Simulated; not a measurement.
# Cs2Ag2Sb2, PBE: a self-consistent calculation at fixed positions

Program: an electronic-structure code (development build), plane waves with its own PAW datasets. The cell is a known structure type with other elements put in, then strained and with its atoms displaced. It was generated, and needn't be a real material.

## Input

Lengths are in Å, energies in eV and positions fractional. Keys for the starting density, mixing and convergence are left out.

```yaml
crystal:
  lattice:
    - [6.233602, -0.03351, 0.001733]
    - [-0.028741, 5.210204, 0.10571]
    - [0.002001, 0.142323, 6.887812]
  atoms:
    - { symbol: Cs, position: [0.26629, 0.505516, 0.701406] }
    - { symbol: Cs, position: [0.774129, 0.501508, 0.299166] }
    - { symbol: Ag, position: [0.99807, 0.000198, 0.998769] }
    - { symbol: Ag, position: [0.475301, 0.001245, 0.995673] }
    - { symbol: Sb, position: [0.257829, 0.989783, 0.291704] }
    - { symbol: Sb, position: [0.750806, 0.003961, 0.709696] }
kpoints:
  mp_grid: { grid: [3, 4, 3], shift: [0.0, 0.5, 0.0] }
magnetization:
  spin_polarized: false
scf:
  occupations: { method: fermi_dirac }
  lower_state_search: "off"
hamiltonian:
  pseudopotentials: { kind: paw }
  xc: pbe
basis:
  ecutwfc: 420
```

## Result

- Free energy: -39491.6733 eV per cell, -6581.9455 eV per atom (its zero depends on the PAW datasets)
- Energy extrapolated to zero smearing: -39491.6000 eV per cell
- Valence electrons: 86
- k-points at the start of the run: 18
- Spin: not polarised

Electrons near each atom are the smooth valence density's integral over a sphere (radii in Å: Cs 1.40, Ag 1.40, Sb 1.40). The spheres may overlap, only waves up to 11 Å⁻¹ are summed, and the values aren't ionic charges.

| Atom | Electrons |
|---|---|
| Cs 1 | 6.70 |
| Cs 2 | 6.69 |
| Ag 3 | 18.19 |
| Ag 4 | 18.22 |
| Sb 5 | 13.20 |
| Sb 6 | 13.16 |

Long-wave Fourier components of the smooth valence density, as its integral over the cell times exp(-iG·r), in electrons:

| h k l | d, Å | Re | Im |
|---|---|---|---|
| 0 0 1 | 6.883 | 23.8 | 0.66 |
| 1 0 0 | 6.233 | -0.04 | -2.47 |
| 0 1 0 | 5.207 | 45.6 | 0.60 |
| 1 0 1 | 4.622 | -12.1 | -3.14 |
| 1 0 -1 | 4.618 | 12.6 | -1.17 |
| 0 1 1 | 4.237 | 28.6 | 0.26 |
| 0 1 -1 | 4.073 | 26.4 | -0.89 |
| 1 -1 0 | 4.018 | -1.60 | -2.12 |
| 1 1 0 | 3.975 | 0.55 | -2.01 |
| 1 -1 -1 | 3.518 | 27.3 | -3.43 |
| 1 1 1 | 3.491 | -26.4 | -0.82 |
| 0 0 2 | 3.442 | 4.14 | 1.13 |
| 1 -1 1 | 3.424 | -25.3 | -0.60 |
| 1 1 -1 | 3.396 | 25.8 | -2.70 |

This state isn't known to be the ground state.
